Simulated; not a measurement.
# Rb3V, a composed functional: a self-consistent calculation at fixed positions

Program: an electronic-structure code (development build), plane waves with its own PAW datasets. The cell is a known structure type with other elements put in, at an estimated volume. It was generated, and needn't be a real material.

## Input

Lengths are in Å, energies in eV and positions fractional. Keys for the starting density, mixing and convergence are left out.

```yaml
crystal:
  lattice:
    - [5.136564, 0.0, 0.0]
    - [0.0, 5.136564, 0.0]
    - [0.0, 0.0, 5.136564]
  atoms:
    - { symbol: Rb, position: [0.0, 0.5, 0.5] }
    - { symbol: Rb, position: [0.5, 0.0, 0.5] }
    - { symbol: Rb, position: [0.5, 0.5, 0.0] }
    - { symbol: V, position: [0.0, 0.0, 0.0] }
kpoints:
  mp_grid: { grid: [4, 4, 4], shift: [0.5, 0.5, 0.5] }
magnetization:
  spin_polarized: false
scf:
  occupations: { method: fermi_dirac }
  lower_state_search: "off"
hamiltonian:
  pseudopotentials: { kind: paw }
  xc: { exchange: r2scan, correlation: pbesol }
basis:
  ecutwfc: 500
```

## Result

- Free energy: -12766.7984 eV per cell, -3191.6996 eV per atom (its zero depends on the PAW datasets)
- Energy extrapolated to zero smearing: -12766.5798 eV per cell
- Valence electrons: 40
- k-points at the start of the run: 4
- Spin: not polarised

Electrons near each atom are the smooth valence density's integral over a sphere (radii in Å: Rb 1.40, V 1.40). The spheres may overlap, only waves up to 11 Å⁻¹ are summed, and the values aren't ionic charges.

| Atom | Electrons |
|---|---|
| Rb 1 | 7.54 |
| Rb 2 | 7.54 |
| Rb 3 | 7.54 |
| V 4 | 11.71 |

Long-wave Fourier components of the smooth valence density, as its integral over the cell times exp(-iG·r), in electrons:

| h k l | d, Å | Re | Im |
|---|---|---|---|
| 0 0 1 | 5.137 | 4.54 | 0.00 |
| 0 1 0 | 5.137 | 4.54 | 0.00 |
| 1 0 0 | 5.137 | 4.54 | 0.00 |
| 0 1 1 | 3.632 | 4.20 | 0.00 |
| 0 1 -1 | 3.632 | 4.20 | 0.00 |
| 1 0 1 | 3.632 | 4.20 | 0.00 |
| 1 0 -1 | 3.632 | 4.20 | 0.00 |
| 1 1 0 | 3.632 | 4.20 | 0.00 |
| 1 -1 0 | 3.632 | 4.20 | 0.00 |
| 1 1 1 | 2.966 | 20.4 | 0.00 |
| 1 1 -1 | 2.966 | 20.4 | 0.00 |
| 1 -1 1 | 2.966 | 20.4 | 0.00 |
| 1 -1 -1 | 2.966 | 20.4 | 0.00 |
| 0 0 2 | 2.568 | 17.3 | 0.00 |

A later search on this cell and these settings reached a state 82 meV per atom lower, so the state above isn't the ground state.
